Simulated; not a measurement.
# HfNaO4, PBE0: a self-consistent calculation at fixed positions

Program: an electronic-structure code (development build), plane waves with its own PAW datasets. The cell is a known structure type with other elements put in, at an estimated volume. It was generated, and needn't be a real material.

## Input

Lengths are in Å, energies in eV and positions fractional. Keys for the starting density, mixing and convergence are left out.

```yaml
crystal:
  lattice:
    - [1.914735, 3.316415, 0.0]
    - [-1.914735, 3.316415, 0.0]
    - [0.0, -2.210943, 5.701272]
  atoms:
    - { symbol: Hf, position: [0.0, 0.0, 0.0] }
    - { symbol: Na, position: [0.5, 0.5, 0.5] }
    - { symbol: O, position: [0.1069, 0.1069, 0.3207] }
    - { symbol: O, position: [0.8931, 0.8931, 0.6793] }
    - { symbol: O, position: [0.3488, 0.3488, 0.0464] }
    - { symbol: O, position: [0.6512, 0.6512, 0.9536] }
kpoints:
  mp_grid: { grid: [4, 4, 2], shift: [0, 0, 0] }
magnetization:
  spin_polarized: false
scf:
  occupations: { method: fermi_dirac, width: 0.0411 }
hamiltonian:
  pseudopotentials: { kind: paw }
  xc: pbe0
basis:
  ecutwfc: 420
```

## Result

The hybrid ran on the mesh above. Its free energy and density were then corrected to a 6×6×3 mesh, by adding the change that a PBE run showed between the two meshes.

- Free energy: -19470.8931 eV per cell, -3245.1488 eV per atom (its zero depends on the PAW datasets)
- Valence electrons: 59
- k-points at the start of the run: 14
- Spin: not polarised

Electrons near each atom are the smooth valence density's integral over a sphere (radii in Å: Hf 1.40, Na 1.40, O 0.95). The spheres may overlap, only waves up to 11 Å⁻¹ are summed, and the values aren't ionic charges.

| Atom | Electrons |
|---|---|
| Hf 1 | 24.89 |
| Na 2 | 8.36 |
| O 3 | 5.63 |
| O 4 | 5.63 |
| O 5 | 5.58 |
| O 6 | 5.58 |

Long-wave Fourier components of the smooth valence density, as its integral over the cell times exp(-iG·r), in electrons:

| h k l | d, Å | Re | Im |
|---|---|---|---|
| 0 0 1 | 5.701 | 20.4 | 0.00 |
| 0 1 0 | 3.256 | 13.2 | 0.00 |
| 1 0 0 | 3.256 | 13.2 | 0.00 |
| 1 1 -1 | 3.256 | 13.2 | 0.00 |
| 1 1 0 | 3.092 | 23.6 | 0.00 |
| 0 1 -1 | 3.092 | 23.6 | 0.00 |
| 1 0 -1 | 3.092 | 23.6 | 0.00 |
| 0 0 2 | 2.851 | 24.7 | 0.00 |
| 0 1 1 | 2.621 | 8.50 | 0.00 |
| 1 0 1 | 2.621 | 8.50 | 0.00 |
| 1 1 -2 | 2.621 | 8.51 | 0.00 |
| 1 1 1 | 2.381 | 1.06 | 0.00 |
| 0 1 -2 | 2.381 | 1.06 | 0.00 |
| 1 0 -2 | 2.381 | 1.06 | 0.00 |

This state isn't known to be the ground state.
